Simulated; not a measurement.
# SmPd3, r2SCAN: a self-consistent calculation at fixed positions

Program: an electronic-structure code (development build), plane waves with its own PAW datasets. The cell matches entry 1537927 of the Crystallography Open Database, at 0.993 times its volume per atom.

## Input

Lengths are in Å, energies in eV and positions fractional. Keys for the starting density, mixing and convergence are left out.

```yaml
crystal:
  lattice:
    - [4.09178578, 0.0, 0.0]
    - [0.0, 4.09178578, 0.0]
    - [0.0, 0.0, 4.09178578]
  atoms:
    - { symbol: Sm, position: [0.0, 0.0, 0.0] }
    - { symbol: Pd, position: [0.0, 0.5, 0.5] }
    - { symbol: Pd, position: [0.5, 0.0, 0.5] }
    - { symbol: Pd, position: [0.5, 0.5, 0.0] }
kpoints:
  mp_grid: { grid: [5, 5, 5], shift: [0.0, 0.0, 0.0] }
magnetization:
  spin_polarized: false
scf:
  occupations: { method: methfessel_paxton, width: 0.0236 }
hamiltonian:
  pseudopotentials: { kind: paw }
  xc: r2scan
basis:
  ecutwfc: 500
```

## Result

- Free energy: -29213.2108 eV per cell, -7303.3027 eV per atom (its zero depends on the PAW datasets)
- Energy extrapolated to zero smearing: -29213.2108 eV per cell
- Valence electrons: 70
- k-points at the start of the run: 63 (the crystal's symmetry wasn't imposed)
- Spin: not polarised

Electrons near each atom are the smooth valence density's integral over a sphere (radii in Å: Sm 1.40, Pd 1.40). The spheres may overlap, only waves up to 11 Å⁻¹ are summed, and the values aren't ionic charges.

| Atom | Electrons |
|---|---|
| Sm 1 | 13.89 |
| Pd 2 | 17.40 |
| Pd 3 | 17.40 |
| Pd 4 | 17.40 |

Long-wave Fourier components of the smooth valence density, as its integral over the cell times exp(-iG·r), in electrons:

| h k l | d, Å | Re | Im |
|---|---|---|---|
| 0 0 1 | 4.092 | -3.08 | 0.00 |
| 0 1 0 | 4.092 | -3.08 | 0.00 |
| 1 0 0 | 4.092 | -3.08 | 0.00 |
| 0 1 1 | 2.893 | -3.01 | 0.00 |
| 0 1 -1 | 2.893 | -3.01 | 0.00 |
| 1 0 1 | 2.893 | -3.01 | 0.00 |
| 1 0 -1 | 2.893 | -3.01 | 0.00 |
| 1 1 0 | 2.893 | -3.01 | 0.00 |
| 1 -1 0 | 2.893 | -3.01 | 0.00 |
| 1 1 1 | 2.362 | 34.3 | 0.00 |
| 1 1 -1 | 2.362 | 34.3 | 0.00 |
| 1 -1 1 | 2.362 | 34.3 | 0.00 |
| 1 -1 -1 | 2.362 | 34.3 | 0.00 |
| 0 0 2 | 2.046 | 28.3 | 0.00 |

This state isn't known to be the ground state.
